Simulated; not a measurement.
# Br8Be4, PBE: a self-consistent calculation at fixed positions

Program: an electronic-structure code (development build), plane waves with its own PAW datasets. The cell is a known structure type with other elements put in, then strained and with its atoms displaced. It was generated, and needn't be a real material.

## Input

Lengths are in Å, energies in eV and positions fractional. Keys for the starting density, mixing and convergence are left out.

```yaml
crystal:
  lattice:
    - [8.299023, 0.006631, 0.003884]
    - [0.008232, 10.292802, -0.002898]
    - [0.001815, -0.001091, 3.874721]
  atoms:
    - { symbol: Br, position: [0.122285, 0.101679, 0.281944] }
    - { symbol: Br, position: [0.897593, 0.903885, 0.764926] }
    - { symbol: Br, position: [0.638872, 0.402046, 0.747315] }
    - { symbol: Br, position: [0.373557, 0.604752, 0.215533] }
    - { symbol: Br, position: [0.822272, 0.62673, 0.269703] }
    - { symbol: Br, position: [0.174567, 0.381746, 0.767717] }
    - { symbol: Br, position: [0.354495, 0.876434, 0.726054] }
    - { symbol: Br, position: [0.634528, 0.117792, 0.358647] }
    - { symbol: Be, position: [0.101127, 0.79783, 0.265703] }
    - { symbol: Be, position: [0.893886, 0.197123, 0.783766] }
    - { symbol: Be, position: [0.593298, 0.68196, 0.773065] }
    - { symbol: Be, position: [0.385235, 0.316949, 0.263741] }
kpoints:
  mp_grid: { grid: [2, 2, 5], shift: [0.5, 0.5, 0.5] }
magnetization:
  spin_polarized: false
scf:
  occupations: { method: fermi_dirac }
  lower_state_search: "off"
hamiltonian:
  pseudopotentials: { kind: paw }
  xc: pbe
basis:
  ecutwfc: 420
```

## Result

- Free energy: -22635.9291 eV per cell, -1886.3274 eV per atom (its zero depends on the PAW datasets)
- Energy extrapolated to zero smearing: -22635.9286 eV per cell
- Valence electrons: 64
- k-points at the start of the run: 10
- Spin: not polarised

Electrons near each atom are the smooth valence density's integral over a sphere (radii in Å: Br 1.40, Be 1.31). The spheres may overlap, only waves up to 11 Å⁻¹ are summed, and the values aren't ionic charges.

| Atom | Electrons |
|---|---|
| Br 1 | 5.96 |
| Br 2 | 5.97 |
| Br 3 | 5.97 |
| Br 4 | 5.99 |
| Br 5 | 5.96 |
| Br 6 | 5.97 |
| Br 7 | 5.95 |
| Br 8 | 5.93 |
| Be 9 | 0.87 |
| Be 10 | 0.84 |
| Be 11 | 0.96 |
| Be 12 | 0.91 |

Long-wave Fourier components of the smooth valence density, as its integral over the cell times exp(-iG·r), in electrons:

| h k l | d, Å | Re | Im |
|---|---|---|---|
| 0 1 0 | 10.293 | -0.05 | 0.47 |
| 1 0 0 | 8.299 | -1.32 | -0.58 |
| 1 1 0 | 6.466 | 5.54 | -0.68 |
| 1 -1 0 | 6.455 | 6.16 | -0.50 |
| 0 2 0 | 5.146 | 4.38 | -0.30 |
| 1 2 0 | 4.377 | 4.58 | 1.26 |
| 1 -2 0 | 4.371 | -4.39 | -0.66 |
| 2 0 0 | 4.149 | -5.65 | -0.30 |
| 0 0 1 | 3.875 | -2.77 | 1.04 |
| 2 1 0 | 3.851 | -13.5 | 0.58 |
| 2 -1 0 | 3.846 | 21.8 | -0.57 |
| 0 1 -1 | 3.627 | -3.79 | 1.46 |
| 0 1 1 | 3.626 | -2.36 | 2.09 |
| 1 0 1 | 3.512 | 1.47 | -1.65 |

This state isn't known to be the ground state.
